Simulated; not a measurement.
# W2BiCuO8, PBE: a self-consistent calculation at fixed positions

Program: an electronic-structure code (development build), plane waves with its own PAW datasets. The cell matches entry 2002544 of the Crystallography Open Database, at 1.009 times its volume per atom.

## Input

Lengths are in Å, energies in eV and positions fractional. Keys for the starting density, mixing and convergence are left out.

```yaml
crystal:
  lattice:
    - [6.092259, 0.0, 0.0]
    - [-2.114758, 5.723062, 0.0]
    - [-0.162968, -2.104357, 4.555884]
  atoms:
    - { symbol: W, position: [0.0449, 0.6198, 0.3987] }
    - { symbol: W, position: [0.3816, 0.5812, 0.8943] }
    - { symbol: Bi, position: [0.7119, 0.0995, 0.6489] }
    - { symbol: Cu, position: [0.2125, 0.1007, 0.1463] }
    - { symbol: O, position: [0.167, 0.794, 0.186] }
    - { symbol: O, position: [0.943, 0.847, 0.621] }
    - { symbol: O, position: [0.796, 0.367, 0.119] }
    - { symbol: O, position: [0.204, 0.392, 0.102] }
    - { symbol: O, position: [0.497, 0.365, 0.647] }
    - { symbol: O, position: [0.66, 0.815, 0.096] }
    - { symbol: O, position: [0.047, 0.411, 0.617] }
    - { symbol: O, position: [0.371, 0.792, 0.685] }
kpoints:
  mp_grid: { grid: [3, 4, 4], shift: [0.5, 0.5, 0.0] }
magnetization:
  spin_polarized: false
scf:
  occupations: { method: fermi_dirac, width: 0.1356 }
  lower_state_search: "off"
hamiltonian:
  pseudopotentials: { kind: paw }
  xc: pbe
basis:
  ecutwfc: 420
```

## Result

- Free energy: -44331.1690 eV per cell, -3694.2641 eV per atom (its zero depends on the PAW datasets)
- Energy extrapolated to zero smearing: -44331.1638 eV per cell
- Valence electrons: 110
- k-points at the start of the run: 24
- Spin: not polarised

Electrons near each atom are the smooth valence density's integral over a sphere (radii in Å: W 1.40, Bi 1.40, Cu 1.40, O 0.95). The spheres may overlap, only waves up to 11 Å⁻¹ are summed, and the values aren't ionic charges.

| Atom | Electrons |
|---|---|
| W 1 | 14.00 |
| W 2 | 13.62 |
| Bi 3 | 12.56 |
| Cu 4 | 18.68 |
| O 5 | 5.86 |
| O 6 | 5.80 |
| O 7 | 5.78 |
| O 8 | 5.80 |
| O 9 | 5.73 |
| O 10 | 5.76 |
| O 11 | 5.78 |
| O 12 | 5.78 |

Long-wave Fourier components of the smooth valence density, as the integral over the cell of the density times exp(-iG·r), in electrons:

| h k l | d, Å | Re | Im |
|---|---|---|---|
| 1 0 0 | 5.610 | 7.85 | -19.8 |
| 0 1 0 | 5.196 | -2.06 | 1.25 |
| 1 -1 0 | 4.871 | -5.29 | 4.28 |
| 0 0 1 | 4.556 | 5.08 | -2.76 |
| 0 1 -1 | 4.481 | 2.71 | 0.70 |
| 1 0 -1 | 3.920 | 5.48 | 2.45 |
| 1 -1 1 | 3.786 | -1.70 | -1.69 |
| 1 1 -1 | 3.273 | 16.5 | -36.7 |
| 1 0 1 | 3.247 | -23.0 | -28.9 |
| 1 1 0 | 3.236 | 1.43 | 4.19 |
| 2 -1 0 | 3.004 | -14.1 | -23.9 |
| 1 -1 -1 | 3.003 | 32.8 | 9.27 |
| 1 -2 1 | 2.901 | 17.4 | -27.8 |
| 0 1 1 | 2.879 | -0.52 | -8.91 |

This state isn't known to be the ground state.
